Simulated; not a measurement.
# YbMn2Sb2, PBE: a self-consistent calculation at fixed positions

Program: an electronic-structure code (development build), plane waves with its own PAW datasets. The cell is strained, with displaced atoms. It was generated, and needn't be a real material.

## Input

Lengths are in Å, energies in eV and positions fractional. Keys for the starting density, mixing and convergence are left out.

```yaml
crystal:
  lattice:
    - [4.659082, 0.002042, 0.008855]
    - [-2.327772, 4.007754, -0.004047]
    - [0.014566, 0.000722, 7.648213]
  atoms:
    - { symbol: Yb, position: [0.994333, 0.99236, 0.004329] }
    - { symbol: Mn, position: [0.2686, 0.564391, 0.584781] }
    - { symbol: Mn, position: [0.660675, 0.314217, 0.39114] }
    - { symbol: Sb, position: [0.381674, 0.663784, 0.262516] }
    - { symbol: Sb, position: [0.679607, 0.379258, 0.726034] }
kpoints:
  mp_grid: { grid: [5, 5, 3], shift: [0.0, 0.5, 0.5] }
magnetization:
  spin_polarized: false
scf:
  occupations: { method: cold, width: 0.0275 }
  lower_state_search: "off"
hamiltonian:
  pseudopotentials: { kind: paw }
  xc: pbe
basis:
  ecutwfc: 420
```

## Result

- Free energy: -34559.0888 eV per cell, -6911.8178 eV per atom (its zero depends on the PAW datasets)
- Energy extrapolated to zero smearing: -34559.0889 eV per cell
- Valence electrons: 84
- k-points at the start of the run: 38
- Spin: not polarised

Electrons near each atom are the smooth valence density's integral over a sphere (radii in Å: Yb 1.40, Mn 1.40, Sb 1.40). The spheres may overlap, only waves up to 11 Å⁻¹ are summed, and the values aren't ionic charges.

| Atom | Electrons |
|---|---|
| Yb 1 | 21.91 |
| Mn 2 | 14.22 |
| Mn 3 | 14.16 |
| Sb 4 | 13.21 |
| Sb 5 | 13.18 |

Long-wave Fourier components of the smooth valence density, as its integral over the cell times exp(-iG·r), in electrons:

| h k l | d, Å | Re | Im |
|---|---|---|---|
| 0 0 1 | 7.648 | -3.96 | -2.47 |
| 1 0 0 | 4.030 | -1.60 | 1.40 |
| 1 -1 0 | 4.027 | 3.09 | 1.73 |
| 0 1 0 | 4.009 | -10.4 | -3.57 |
| 0 0 2 | 3.824 | 6.07 | -1.26 |
| 1 0 1 | 3.570 | 21.0 | 7.92 |
| 1 -1 1 | 3.568 | 34.3 | -0.83 |
| 1 0 -1 | 3.560 | 28.9 | -3.72 |
| 1 -1 -1 | 3.558 | 18.4 | -2.57 |
| 0 1 1 | 3.551 | 38.4 | 0.46 |
| 0 1 -1 | 3.550 | 25.2 | 10.5 |
| 1 0 2 | 2.779 | 9.98 | -9.01 |
| 1 -1 2 | 2.777 | 29.9 | -1.15 |
| 1 0 -2 | 2.769 | 36.9 | 0.79 |

This state isn't known to be the ground state.
